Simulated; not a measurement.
# ZrRb2, a composed functional: a self-consistent calculation at fixed positions

Program: an electronic-structure code (development build), plane waves with its own PAW datasets. The cell is disordered. It was generated, and needn't be a real material.

## Input

Lengths are in Å, energies in eV and positions fractional. Keys for the starting density, mixing and convergence are left out.

```yaml
crystal:
  lattice:
    - [4.32386, 0.249805, -0.724003]
    - [-0.627569, 5.154126, -0.112264]
    - [-0.612048, 0.098175, 4.791981]
  atoms:
    - { symbol: Zr, position: [0.68076, 0.615957, 0.691386] }
    - { symbol: Rb, position: [0.969826, 0.328972, 0.287978] }
    - { symbol: Rb, position: [0.347163, 0.866583, 0.085005] }
kpoints:
  mp_grid: { grid: [4, 4, 4], shift: [0.0, 0.5, 0.0] }
magnetization:
  spin_polarized: false
scf:
  occupations: { method: methfessel_paxton, width: 0.0112 }
  lower_state_search: "off"
hamiltonian:
  pseudopotentials: { kind: paw }
  xc:
    exchange: { pbe: { weight: 1.0, kappa: 1.056, mu: 0.1638 } }
    correlation: pbe
basis:
  ecutwfc: 420
```

## Result

- Free energy: -10616.8430 eV per cell, -3538.9477 eV per atom (its zero depends on the PAW datasets)
- Energy extrapolated to zero smearing: -10616.8430 eV per cell
- Valence electrons: 30
- k-points at the start of the run: 32
- Spin: not polarised

Electrons near each atom are the smooth valence density's integral over a sphere (radii in Å: Zr 1.40, Rb 1.40). The spheres may overlap, only waves up to 11 Å⁻¹ are summed, and the values aren't ionic charges.

| Atom | Electrons |
|---|---|
| Zr 1 | 9.95 |
| Rb 2 | 7.56 |
| Rb 3 | 7.57 |

Long-wave Fourier components of the smooth valence density, as its integral over the cell times exp(-iG·r), in electrons:

| h k l | d, Å | Re | Im |
|---|---|---|---|
| 0 1 0 | 5.184 | -5.55 | 5.20 |
| 0 0 1 | 4.628 | 0.73 | -1.06 |
| 1 0 0 | 4.199 | -0.99 | 3.61 |
| 1 0 -1 | 3.679 | 4.61 | 0.05 |
| 0 1 -1 | 3.458 | 11.6 | 6.57 |
| 0 1 1 | 3.447 | -1.34 | -1.67 |
| 1 -1 0 | 3.359 | -1.51 | 0.43 |
| 1 1 0 | 3.175 | -2.13 | -14.4 |
| 1 -1 -1 | 3.071 | -9.99 | -10.1 |
| 1 1 -1 | 2.935 | 2.20 | 0.38 |
| 1 0 1 | 2.743 | -7.05 | -8.82 |
| 0 2 0 | 2.592 | -1.60 | 1.03 |
| 1 -1 1 | 2.465 | 0.14 | 7.00 |
| 1 1 1 | 2.386 | 0.85 | -0.94 |

This state isn't known to be the ground state.
